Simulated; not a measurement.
# N3Ta, PBE: a self-consistent calculation at fixed positions

Program: an electronic-structure code (development build), plane waves with its own PAW datasets. The cell is a known structure type with other elements put in, at an estimated volume. It was generated, and needn't be a real material.

## Input

Lengths are in Å, energies in eV and positions fractional. Keys for the starting density, mixing and convergence are left out.

```yaml
crystal:
  lattice:
    - [3.390829, 0.0, 0.0]
    - [0.0, 3.390829, 0.0]
    - [0.0, 0.0, 3.390829]
  atoms:
    - { symbol: "N", position: [0.0, 0.5, 0.5] }
    - { symbol: "N", position: [0.5, 0.0, 0.5] }
    - { symbol: "N", position: [0.5, 0.5, 0.0] }
    - { symbol: Ta, position: [0.0, 0.0, 0.0] }
kpoints:
  mp_grid: { grid: [5, 5, 5], shift: [0.0, 0.0, 0.0] }
magnetization:
  spin_polarized: false
scf:
  occupations: { method: fermi_dirac, width: 0.0863 }
  lower_state_search: "off"
hamiltonian:
  pseudopotentials: { kind: paw }
  xc: pbe
basis:
  ecutwfc: 420
```

## Result

- Free energy: -11079.0405 eV per cell, -2769.7601 eV per atom (its zero depends on the PAW datasets)
- Energy extrapolated to zero smearing: -11079.0084 eV per cell
- Valence electrons: 28
- k-points at the start of the run: 10
- Spin: not polarised

Electrons near each atom are the smooth valence density's integral over a sphere (radii in Å: N 1.02, Ta 1.40). The spheres may overlap, only waves up to 11 Å⁻¹ are summed, and the values aren't ionic charges.

| Atom | Electrons |
|---|---|
| N 1 | 4.57 |
| N 2 | 4.57 |
| N 3 | 4.57 |
| Ta 4 | 10.92 |

Long-wave Fourier components of the smooth valence density, as its integral over the cell times exp(-iG·r), in electrons:

| h k l | d, Å | Re | Im |
|---|---|---|---|
| 0 0 1 | 3.391 | 3.68 | 0.00 |
| 0 1 0 | 3.391 | 3.68 | 0.00 |
| 1 0 0 | 3.391 | 3.68 | 0.00 |
| 0 1 1 | 2.398 | 2.03 | 0.00 |
| 0 1 -1 | 2.398 | 2.03 | 0.00 |
| 1 0 1 | 2.398 | 2.03 | 0.00 |
| 1 0 -1 | 2.398 | 2.03 | 0.00 |
| 1 1 0 | 2.398 | 2.03 | 0.00 |
| 1 -1 0 | 2.398 | 2.03 | 0.00 |
| 1 1 1 | 1.958 | 9.04 | 0.00 |
| 1 1 -1 | 1.958 | 9.04 | 0.00 |
| 1 -1 1 | 1.958 | 9.04 | 0.00 |
| 1 -1 -1 | 1.958 | 9.04 | 0.00 |
| 0 0 2 | 1.695 | 6.53 | 0.00 |

This state isn't known to be the ground state.
